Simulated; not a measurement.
# PbGeS4Li2NbBa2O6Dy, PBE: a self-consistent calculation at fixed positions

Program: an electronic-structure code (development build), plane waves with its own PAW datasets. The cell is a stack of two films. It was generated, and needn't be a real material.

## Input

Lengths are in Å, energies in eV and positions fractional. Keys for the starting density, mixing and convergence are left out.

```yaml
crystal:
  lattice:
    - [5.767489, -0.006595, 0.000486]
    - [-0.508212, 5.707467, -0.001727]
    - [0.000802, -0.0028, 9.513952]
  atoms:
    - { symbol: Pb, position: [0.621084, 0.146718, 0.091112] }
    - { symbol: Ge, position: [0.123821, 0.650918, 0.096304] }
    - { symbol: S, position: [0.780106, 0.31814, 0.389014] }
    - { symbol: S, position: [0.156397, 0.290037, 0.100224] }
    - { symbol: S, position: [0.279451, 0.806805, 0.280845] }
    - { symbol: S, position: [0.756674, 0.680741, 0.093811] }
    - { symbol: Li, position: [0.113732, 0.14884, 0.335911] }
    - { symbol: Li, position: [0.608703, 0.656414, 0.336785] }
    - { symbol: Nb, position: [0.493918, 0.939634, 0.634003] }
    - { symbol: Ba, position: [0.9992, 0.940399, 0.839851] }
    - { symbol: Ba, position: [0.498603, 0.44335, 0.841631] }
    - { symbol: O, position: [0.730192, 0.184115, 0.638074] }
    - { symbol: O, position: [0.498978, 0.939637, 0.827482] }
    - { symbol: O, position: [0.264459, 0.705833, 0.631285] }
    - { symbol: O, position: [0.992374, 0.445607, 0.85346] }
    - { symbol: O, position: [0.735656, 0.699566, 0.635255] }
    - { symbol: O, position: [0.256537, 0.175559, 0.641528] }
    - { symbol: Dy, position: [0.996237, 0.44355, 0.637395] }
kpoints:
  mp_grid: { grid: [3, 3, 2], shift: [0.0, 0.0, 0.0] }
magnetization:
  spin_polarized: false
scf:
  occupations: { method: fermi_dirac }
  lower_state_search: "off"
hamiltonian:
  pseudopotentials: { kind: paw }
  xc: pbe
basis:
  ecutwfc: 420
```

## Result

- Free energy: -50689.3313 eV per cell, -2816.0740 eV per atom (its zero depends on the PAW datasets)
- Energy extrapolated to zero smearing: -50688.9169 eV per cell
- Valence electrons: 147
- k-points at the start of the run: 10
- Spin: not polarised

Electrons near each atom are the smooth valence density's integral over a sphere (radii in Å: Pb 1.40, Ge 1.40, S 1.32, Li 1.40, Nb 1.40, Ba 1.40, O 0.95, Dy 1.40). The spheres may overlap, only waves up to 11 Å⁻¹ are summed, and the values aren't ionic charges.

| Atom | Electrons |
|---|---|
| Pb 1 | 11.88 |
| Ge 2 | 13.60 |
| S 3 | 5.25 |
| S 4 | 5.51 |
| S 5 | 5.46 |
| S 6 | 5.50 |
| Li 7 | 2.95 |
| Li 8 | 2.97 |
| Nb 9 | 12.60 |
| Ba 10 | 7.46 |
| Ba 11 | 7.45 |
| O 12 | 5.80 |
| O 13 | 5.73 |
| O 14 | 5.85 |
| O 15 | 5.62 |
| O 16 | 5.68 |
| O 17 | 5.69 |
| Dy 18 | 18.48 |

Long-wave Fourier components of the smooth valence density, as its integral over the cell times exp(-iG·r), in electrons:

| h k l | d, Å | Re | Im |
|---|---|---|---|
| 0 0 1 | 9.514 | 2.91 | 31.0 |
| 1 0 0 | 5.744 | 8.29 | 0.17 |
| 0 1 0 | 5.707 | -8.92 | -0.39 |
| 1 0 1 | 4.918 | -2.21 | -0.96 |
| 1 0 -1 | 4.917 | 2.05 | -3.78 |
| 0 1 -1 | 4.895 | -2.43 | 5.05 |
| 0 1 1 | 4.893 | 3.77 | 1.94 |
| 0 0 2 | 4.757 | -10.6 | -44.4 |
| 1 -1 0 | 4.244 | -40.7 | 4.18 |
| 1 1 0 | 3.878 | -19.6 | -0.68 |
| 1 -1 1 | 3.876 | -2.61 | -13.0 |
| 1 -1 -1 | 3.875 | 10.7 | -0.20 |
| 1 0 2 | 3.664 | -1.50 | -2.44 |
| 1 0 -2 | 3.663 | 5.05 | 10.7 |

This state isn't known to be the ground state.
